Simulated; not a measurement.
# Dy4H7Fe, a composed functional: a self-consistent calculation at fixed positions

Program: an electronic-structure code (development build), plane waves with its own PAW datasets. The cell is a crystal's, with a point defect. It was generated, and needn't be a real material.

## Input

Lengths are in Å, energies in eV and positions fractional. Keys for the starting density, mixing and convergence are left out.

```yaml
crystal:
  lattice:
    - [-5.262211, 0.067255, -0.016332]
    - [0.016332, 0.014949, 5.248378]
    - [2.572017, 5.202399, 2.647304]
  atoms:
    - { symbol: Dy, position: [0.006913, 0.991307, 0.009168] }
    - { symbol: Dy, position: [0.486318, 0.504178, 0.027536] }
    - { symbol: Dy, position: [0.716044, 0.79957, 0.471793] }
    - { symbol: Dy, position: [0.276575, 0.222117, 0.51634] }
    - { symbol: H, position: [0.890253, 0.093863, 0.232463] }
    - { symbol: H, position: [0.414035, 0.632233, 0.254496] }
    - { symbol: Fe, position: [0.614992, 0.873609, 0.750133] }
    - { symbol: H, position: [0.101271, 0.366557, 0.737196] }
    - { symbol: H, position: [0.609759, 0.363408, 0.74586] }
    - { symbol: H, position: [0.073963, 0.860742, 0.718518] }
    - { symbol: H, position: [0.876934, 0.620668, 0.228854] }
    - { symbol: H, position: [0.367782, 0.132465, 0.240479] }
kpoints:
  mp_grid: { grid: [4, 4, 4], shift: [0.5, 0.0, 0.0] }
magnetization:
  spin_polarized: false
scf:
  occupations: { method: fermi_dirac }
  lower_state_search: "off"
hamiltonian:
  pseudopotentials: { kind: paw }
  xc: { exchange: pbe, correlation: pbe }
basis:
  ecutwfc: 420
```

## Result

- Free energy: -47000.3017 eV per cell, -3916.6918 eV per atom (its zero depends on the PAW datasets)
- Energy extrapolated to zero smearing: -46999.0183 eV per cell
- Valence electrons: 103
- k-points at the start of the run: 32
- Spin: not polarised

Electrons near each atom are the smooth valence density's integral over a sphere (radii in Å: Dy 1.40, H 0.66, Fe 1.40). The spheres may overlap, only waves up to 11 Å⁻¹ are summed, and the values aren't ionic charges.

| Atom | Electrons |
|---|---|
| Dy 1 | 18.11 |
| Dy 2 | 18.12 |
| Dy 3 | 18.23 |
| Dy 4 | 18.30 |
| H 5 | 0.71 |
| H 6 | 0.73 |
| Fe 7 | 16.79 |
| H 8 | 0.66 |
| H 9 | 0.65 |
| H 10 | 0.68 |
| H 11 | 0.66 |
| H 12 | 0.72 |

Long-wave Fourier components of the smooth valence density, as its integral over the cell times exp(-iG·r), in electrons:

| h k l | d, Å | Re | Im |
|---|---|---|---|
| 0 0 1 | 5.227 | 0.04 | 8.31 |
| 1 0 0 | 4.749 | -15.8 | 6.71 |
| 0 1 1 | 4.701 | -12.1 | 12.2 |
| 0 1 0 | 4.679 | 17.0 | 10.1 |
| 1 0 -1 | 4.652 | 10.8 | 5.88 |
| 1 -1 -1 | 3.727 | 12.8 | 3.10 |
| 1 1 0 | 3.704 | -12.1 | 1.54 |
| 1 -1 0 | 3.055 | 48.6 | 13.3 |
| 1 1 1 | 3.054 | 51.4 | -13.3 |
| 1 -1 -2 | 3.015 | 49.8 | -4.60 |
| 1 1 -1 | 2.991 | 49.1 | 12.6 |
| 1 0 1 | 2.940 | 0.87 | -7.31 |
| 0 1 2 | 2.911 | -7.52 | -4.01 |
| 0 1 -1 | 2.895 | -1.77 | -6.87 |

This state isn't known to be the ground state.
